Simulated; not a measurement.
# O10V4Na2, a composed functional +U: a self-consistent calculation at fixed positions

Program: an electronic-structure code (development build), plane waves with its own PAW datasets. The cell is strained, with displaced atoms. It was generated, and needn't be a real material.

## Input

Lengths are in Å, energies in eV and positions fractional. Keys for the starting density, mixing and convergence are left out.

```yaml
crystal:
  lattice:
    - [11.35716281, 0.01988824, 0.0008057]
    - [0.00634533, 3.62561106, 0.005104]
    - [0.00034148, 0.00678037, 4.82272911]
  atoms:
    - { symbol: O, position: [0.00596374, 0.99649413, 0.98574577] }
    - { symbol: O, position: [0.50552564, 0.52053657, 0.02205562] }
    - { symbol: O, position: [0.33179602, 0.94864022, 0.98749004] }
    - { symbol: O, position: [0.83251522, 0.48038545, 0.01564067] }
    - { symbol: O, position: [0.13318565, 0.03081741, 0.4643794] }
    - { symbol: O, position: [0.64313068, 0.49348909, 0.54204403] }
    - { symbol: V, position: [0.85909739, 0.02019198, 0.11095599], spin: 2.0 }
    - { symbol: V, position: [0.36623097, 0.5131983, 0.9119738], spin: 2.0 }
    - { symbol: Na, position: [0.51513007, 0.02043167, 0.365717] }
    - { symbol: Na, position: [0.01329221, 0.51531013, 0.62169938] }
    - { symbol: V, position: [0.16403556, 0.02207236, 0.15029015], spin: 2.0 }
    - { symbol: V, position: [0.65476161, 0.48008201, 0.86186529], spin: 2.0 }
    - { symbol: O, position: [0.86911421, 0.9651866, 0.41211884] }
    - { symbol: O, position: [0.37958196, 0.49678871, 0.59896398] }
    - { symbol: O, position: [0.67139738, 0.98078415, 0.99043987] }
    - { symbol: O, position: [0.18000078, 0.5171507, 0.9707583] }
kpoints:
  mp_grid: { grid: [2, 5, 4], shift: [0.0, 0.0, 0.5] }
magnetization:
  spin_polarized: true
scf:
  occupations: { method: fermi_dirac }
hamiltonian:
  pseudopotentials: { kind: paw }
  xc: { exchange: { rpw86: 0.77, b88: 0.23 }, correlation: pbe }
  hubbard:
    projectors: all-electron-ortho-atomic
    sites: [{ species: V, l: d, u_eff: 5.75 }]
basis:
  ecutwfc: 420
```

## Result

- Free energy: -20419.6200 eV per cell, -1276.2263 eV per atom (its zero depends on the PAW datasets)
- Energy extrapolated to zero smearing: -20419.6200 eV per cell
- Valence electrons: 130
- k-points at the start of the run: 20
- Spin: collinear
- Total spin moment of the cell: about 2.0 μB

Electrons near each atom are the smooth valence density's integral over a sphere (radii in Å: O 0.95, V 1.40, Na 1.40). The spheres may overlap, only waves up to 11 Å⁻¹ are summed, and the values aren't ionic charges. The spin moments are the program's own, from other spheres that don't overlap.

| Atom | Electrons | Spin moment, μB |
|---|---|---|
| O 1 | 5.74 | -0.02 |
| O 2 | 5.88 | -0.02 |
| O 3 | 5.87 | -0.01 |
| O 4 | 5.80 | -0.01 |
| O 5 | 5.85 | -0.07 |
| O 6 | 5.86 | -0.07 |
| V 7 | 14.90 | 0.03 |
| V 8 | 15.30 | 0.03 |
| Na 9 | 8.30 | 0.00 |
| Na 10 | 8.30 | 0.00 |
| V 11 | 13.71 | 0.67 |
| V 12 | 14.10 | 0.65 |
| O 13 | 5.97 | -0.01 |
| O 14 | 5.88 | 0.00 |
| O 15 | 5.76 | 0.00 |
| O 16 | 5.70 | -0.01 |

Long-wave Fourier components of the smooth valence density, as the integral over the cell of the density times exp(-iG·r), in electrons:

| h k l | d, Å | Re | Im |
|---|---|---|---|
| 1 0 0 | 11.357 | -1.26 | 0.42 |
| 2 0 0 | 5.679 | 0.00 | -1.41 |
| 0 0 1 | 4.823 | 31.9 | -0.56 |
| 1 0 1 | 4.439 | -2.05 | -10.7 |
| 1 0 -1 | 4.439 | -2.57 | 9.33 |
| 3 0 0 | 3.786 | -0.84 | 0.09 |
| 2 0 1 | 3.676 | -14.4 | 7.69 |
| 2 0 -1 | 3.676 | -17.7 | 6.86 |
| 0 1 0 | 3.626 | -0.52 | -0.33 |
| 1 1 0 | 3.457 | 22.6 | -1.66 |
| 1 -1 0 | 3.450 | 18.8 | 0.39 |
| 2 1 0 | 3.061 | -4.67 | -0.07 |
| 2 -1 0 | 3.051 | 2.37 | -1.03 |
| 3 0 1 | 2.978 | 8.54 | 38.4 |

This state isn't known to be the ground state.
